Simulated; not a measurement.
# B6Pb2, r2SCAN: a self-consistent calculation at fixed positions

Program: an electronic-structure code (development build), plane waves with its own PAW datasets. The cell is a slab in vacuum. It was generated, and needn't be a real material.

## Input

Lengths are in Å, energies in eV and positions fractional. Keys for the starting density, mixing and convergence are left out.

```yaml
crystal:
  lattice:
    - [4.335013, 0.0, 0.0]
    - [0.043468, 4.540663, 0.0]
    - [0.0, 0.0, 20.59028159]
  atoms:
    - { symbol: B, position: [0.013646, 0.557315, 0.58718389] }
    - { symbol: B, position: [0.775603, 0.012212, 0.41281611] }
    - { symbol: B, position: [0.001297, 0.481655, 0.48247106] }
    - { symbol: B, position: [0.284631, 0.008546, 0.41979488] }
    - { symbol: B, position: [0.487243, 0.787888, 0.52178616] }
    - { symbol: B, position: [0.505604, 0.222946, 0.53283641] }
    - { symbol: Pb, position: [0.975604, 0.993413, 0.53457823] }
    - { symbol: Pb, position: [0.538931, 0.55298, 0.42415614] }
kpoints:
  mp_grid: { grid: [4, 4, 1], shift: [0.0, 0.5, 0.0] }
magnetization:
  spin_polarized: false
scf:
  occupations: { method: fermi_dirac }
  lower_state_search: "off"
hamiltonian:
  pseudopotentials: { kind: paw }
  xc: r2scan
efield:
  axis: 3
  dipole_correction: true
basis:
  ecutwfc: 500
```

## Result

- Free energy: -24760.1796 eV per cell, -3095.0225 eV per atom (its zero depends on the PAW datasets)
- Energy extrapolated to zero smearing: -24760.1169 eV per cell
- Valence electrons: 46
- k-points at the start of the run: 8
- Spin: not polarised

Electrons near each atom are the smooth valence density's integral over a sphere (radii in Å: B 1.15, Pb 1.40). The spheres may overlap, only waves up to 11 Å⁻¹ are summed, and the values aren't ionic charges.

| Atom | Electrons |
|---|---|
| B 1 | 2.25 |
| B 2 | 2.36 |
| B 3 | 2.49 |
| B 4 | 2.35 |
| B 5 | 2.62 |
| B 6 | 2.43 |
| Pb 7 | 12.42 |
| Pb 8 | 12.35 |

Long-wave Fourier components of the smooth valence density, as its integral over the cell times exp(-iG·r), in electrons:

| h k l | d, Å | Re | Im |
|---|---|---|---|
| 0 0 1 | 20.590 | -42.0 | -4.06 |
| 0 0 2 | 10.295 | 31.4 | 6.26 |
| 0 0 3 | 6.863 | -17.9 | -5.58 |
| 0 0 4 | 5.148 | 5.34 | 2.24 |
| 0 1 0 | 4.541 | 1.40 | 4.01 |
| 0 1 1 | 4.434 | -0.93 | 0.34 |
| 0 1 -1 | 4.434 | -2.98 | -7.42 |
| 1 0 0 | 4.335 | 0.05 | 3.67 |
| 1 0 1 | 4.242 | 0.29 | 3.36 |
| 1 0 -1 | 4.242 | -1.59 | -9.98 |
| 0 1 2 | 4.154 | 1.59 | -5.06 |
| 0 1 -2 | 4.154 | 5.20 | 9.62 |
| 0 0 5 | 4.118 | 3.44 | 2.57 |
| 1 0 2 | 3.995 | 0.74 | -9.17 |

This state isn't known to be the ground state.
